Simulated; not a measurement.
# Tl2K2O2, r2SCAN with spin-orbit coupling: a self-consistent calculation at fixed positions

Program: an electronic-structure code (development build), plane waves with its own PAW datasets. The cell is strained, with displaced atoms. It was generated, and needn't be a real material.

## Input

Lengths are in Å, energies in eV and positions fractional. Keys for the starting density, mixing and convergence are left out.

```yaml
crystal:
  lattice:
    - [0.007873, 3.675422, -0.064158]
    - [6.515624, -1.823719, 0.036964]
    - [1.804205, 0.110672, -6.151407]
  atoms:
    - { symbol: Tl, position: [0.285527, 0.73573, 0.850309] }
    - { symbol: Tl, position: [0.675797, 0.313321, 0.144794] }
    - { symbol: K, position: [0.986846, 0.189386, 0.671525] }
    - { symbol: K, position: [0.971495, 0.804572, 0.308752] }
    - { symbol: O, position: [0.764821, 0.505123, 0.748707] }
    - { symbol: O, position: [0.216988, 0.528151, 0.236079] }
kpoints:
  mp_grid: { grid: [5, 3, 3], shift: [0.0, 0.5, 0.0] }
magnetization:
  noncollinear: true
  spin_orbit: true
scf:
  occupations: { method: fermi_dirac }
hamiltonian:
  pseudopotentials: { kind: paw_fr }
  xc: r2scan
basis:
  ecutwfc: 500
```

## Result

- Free energy: -27072.5732 eV per cell, -4512.0955 eV per atom (its zero depends on the PAW datasets)
- Energy extrapolated to zero smearing: -27072.5731 eV per cell
- Valence electrons: 56
- k-points at the start of the run: 23
- Spin: spinor wavefunctions, with every site's spin moment under 0.01 μB

Electrons near each atom are the smooth valence density's integral over a sphere (radii in Å: Tl 1.40, K 1.40, O 0.95). The spheres may overlap, only waves up to 11 Å⁻¹ are summed, and the values aren't ionic charges.

| Atom | Electrons |
|---|---|
| Tl 1 | 11.27 |
| Tl 2 | 11.26 |
| K 3 | 7.85 |
| K 4 | 7.88 |
| O 5 | 5.50 |
| O 6 | 5.54 |

Long-wave Fourier components of the smooth valence density, as the integral over the cell of the density times exp(-iG·r), in electrons:

| h k l | d, Å | Re | Im |
|---|---|---|---|
| 0 1 0 | 6.257 | -11.4 | 2.10 |
| 0 0 1 | 6.150 | 7.29 | -0.17 |
| 0 1 1 | 5.172 | -8.30 | 3.34 |
| 0 1 -1 | 3.876 | -2.22 | -1.18 |
| 1 -1 0 | 3.530 | -10.7 | -3.53 |
| 1 0 0 | 3.520 | 7.24 | 0.88 |
| 1 0 1 | 3.214 | -5.30 | -0.66 |
| 0 2 1 | 3.171 | 5.99 | 1.94 |
| 0 1 2 | 3.129 | -13.0 | 0.08 |
| 0 2 0 | 3.129 | -11.0 | 1.69 |
| 1 -1 -1 | 3.124 | -3.00 | -0.91 |
| 0 0 2 | 3.075 | -20.0 | -1.84 |
| 1 -1 1 | 3.003 | -13.9 | -3.68 |
| 1 0 -1 | 2.917 | -8.54 | -1.60 |

This state isn't known to be the ground state.
